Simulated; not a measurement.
# NiMn3N, PBE: a self-consistent calculation at fixed positions

Program: an electronic-structure code (development build), plane waves with its own PAW datasets. The cell is strained, with displaced atoms. It was generated, and needn't be a real material.

## Input

Lengths are in Å, energies in eV and positions fractional. Keys for the starting density, mixing and convergence are left out.

```yaml
crystal:
  lattice:
    - [3.860973, -0.029333, -0.02089]
    - [-0.029333, 3.887025, -0.040025]
    - [-0.02089, -0.040025, 3.995875]
  atoms:
    - { symbol: Ni, position: [0.001476, 0.005171, 0.006052] }
    - { symbol: Mn, position: [0.013508, 0.473484, 0.520147] }
    - { symbol: Mn, position: [0.532331, 0.990891, 0.507602] }
    - { symbol: Mn, position: [0.511287, 0.499256, 0.007136] }
    - { symbol: "N", position: [0.519726, 0.510487, 0.504538] }
kpoints:
  mp_grid: { grid: [5, 5, 5], shift: [0.5, 0.0, 0.5] }
magnetization:
  spin_polarized: false
scf:
  occupations: { method: fermi_dirac }
  lower_state_search: "off"
hamiltonian:
  pseudopotentials: { kind: paw }
  xc: pbe
basis:
  ecutwfc: 420
```

## Result

- Free energy: -17919.6737 eV per cell, -3583.9347 eV per atom (its zero depends on the PAW datasets)
- Energy extrapolated to zero smearing: -17919.5229 eV per cell
- Valence electrons: 68
- k-points at the start of the run: 63
- Spin: not polarised

Electrons near each atom are the smooth valence density's integral over a sphere (radii in Å: Ni 1.38, Mn 1.40, N 1.02). The spheres may overlap, only waves up to 11 Å⁻¹ are summed, and the values aren't ionic charges.

| Atom | Electrons |
|---|---|
| Ni 1 | 17.44 |
| Mn 2 | 14.92 |
| Mn 3 | 14.92 |
| Mn 4 | 14.74 |
| N 5 | 5.15 |

Long-wave Fourier components of the smooth valence density, as the integral over the cell of the density times exp(-iG·r), in electrons:

| h k l | d, Å | Re | Im |
|---|---|---|---|
| 0 0 1 | 3.995 | -0.60 | 1.09 |
| 0 1 0 | 3.886 | -0.48 | -1.58 |
| 1 0 0 | 3.861 | -0.35 | 2.57 |
| 0 1 -1 | 2.814 | 5.94 | 1.29 |
| 1 0 -1 | 2.791 | 6.15 | -1.62 |
| 1 0 1 | 2.761 | 6.17 | -0.32 |
| 1 -1 0 | 2.760 | 6.84 | 4.40 |
| 0 1 1 | 2.758 | 6.20 | -0.53 |
| 1 1 0 | 2.718 | 6.24 | -1.16 |
| 1 -1 1 | 2.278 | 33.2 | -6.65 |
| 1 1 -1 | 2.271 | 34.0 | 1.11 |
| 1 -1 -1 | 2.264 | 33.8 | -2.30 |
| 1 1 1 | 2.225 | 33.4 | -3.23 |
| 0 0 2 | 1.998 | 34.5 | -4.15 |

This state isn't known to be the ground state. Spin polarisation was switched off, and a magnetic state may lie much lower.
